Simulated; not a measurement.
# Au2CrMn2, r2SCANh: a self-consistent calculation at fixed positions

Program: an electronic-structure code (development build), plane waves with its own PAW datasets. The cell is a known structure type with other elements put in, at an estimated volume. It was generated, and needn't be a real material.

## Input

Lengths are in Å, energies in eV and positions fractional. Keys for the starting density, mixing and convergence are left out.

```yaml
crystal:
  lattice:
    - [1.951418, 3.379954, 0.0]
    - [-1.951418, 3.379954, 0.0]
    - [0.0, 0.0, 6.577556]
  atoms:
    - { symbol: Au, position: [0.3333, 0.3334, 0.26] }
    - { symbol: Au, position: [0.6667, 0.6666, 0.74] }
    - { symbol: Cr, position: [0.0, 0.0, 0.0] }
    - { symbol: Mn, position: [0.3333, 0.3334, 0.62] }
    - { symbol: Mn, position: [0.6667, 0.6666, 0.38] }
kpoints:
  mp_grid: { grid: [3, 3, 2], shift: [0, 0, 0] }
magnetization:
  spin_polarized: false
scf:
  occupations: { method: cold, width: 0.0368 }
hamiltonian:
  pseudopotentials: { kind: paw }
  xc: r2scanh
basis:
  ecutwfc: 500
```

## Result

The hybrid ran on the mesh above. Its free energy and density were then corrected to a 5×5×3 mesh, by adding the change that an r2SCAN run showed between the two meshes.

- Free energy: -37501.8063 eV per cell, -7500.3613 eV per atom (its zero depends on the PAW datasets)
- Valence electrons: 82
- k-points at the start of the run: 8
- Spin: not polarised

Electrons near each atom are the smooth valence density's integral over a sphere (radii in Å: Au 1.40, Cr 1.40, Mn 1.40). The spheres may overlap, only waves up to 11 Å⁻¹ are summed, and the values aren't ionic charges.

| Atom | Electrons |
|---|---|
| Au 1 | 18.25 |
| Au 2 | 18.25 |
| Cr 3 | 12.82 |
| Mn 4 | 14.87 |
| Mn 5 | 14.87 |

Long-wave Fourier components of the smooth valence density, as its integral over the cell times exp(-iG·r), in electrons:

| h k l | d, Å | Re | Im |
|---|---|---|---|
| 0 0 1 | 6.578 | -9.50 | 0.00 |
| 0 1 0 | 3.380 | -14.0 | 0.00 |
| 1 1 0 | 3.380 | -14.0 | 0.00 |
| 1 0 0 | 3.380 | -14.0 | 0.00 |
| 0 0 2 | 3.289 | -13.7 | 0.00 |
| 0 1 1 | 3.006 | 9.72 | 0.00 |
| 0 1 -1 | 3.006 | 25.5 | 0.00 |
| 1 0 1 | 3.006 | 9.65 | 0.00 |
| 1 0 -1 | 3.006 | 25.5 | 0.00 |
| 1 1 1 | 3.006 | 25.5 | 0.00 |
| 1 1 -1 | 3.006 | 9.65 | 0.00 |
| 0 1 2 | 2.357 | 3.11 | 0.00 |
| 0 1 -2 | 2.357 | 29.0 | 0.00 |
| 1 0 2 | 2.357 | 3.02 | 0.00 |

This state isn't known to be the ground state.
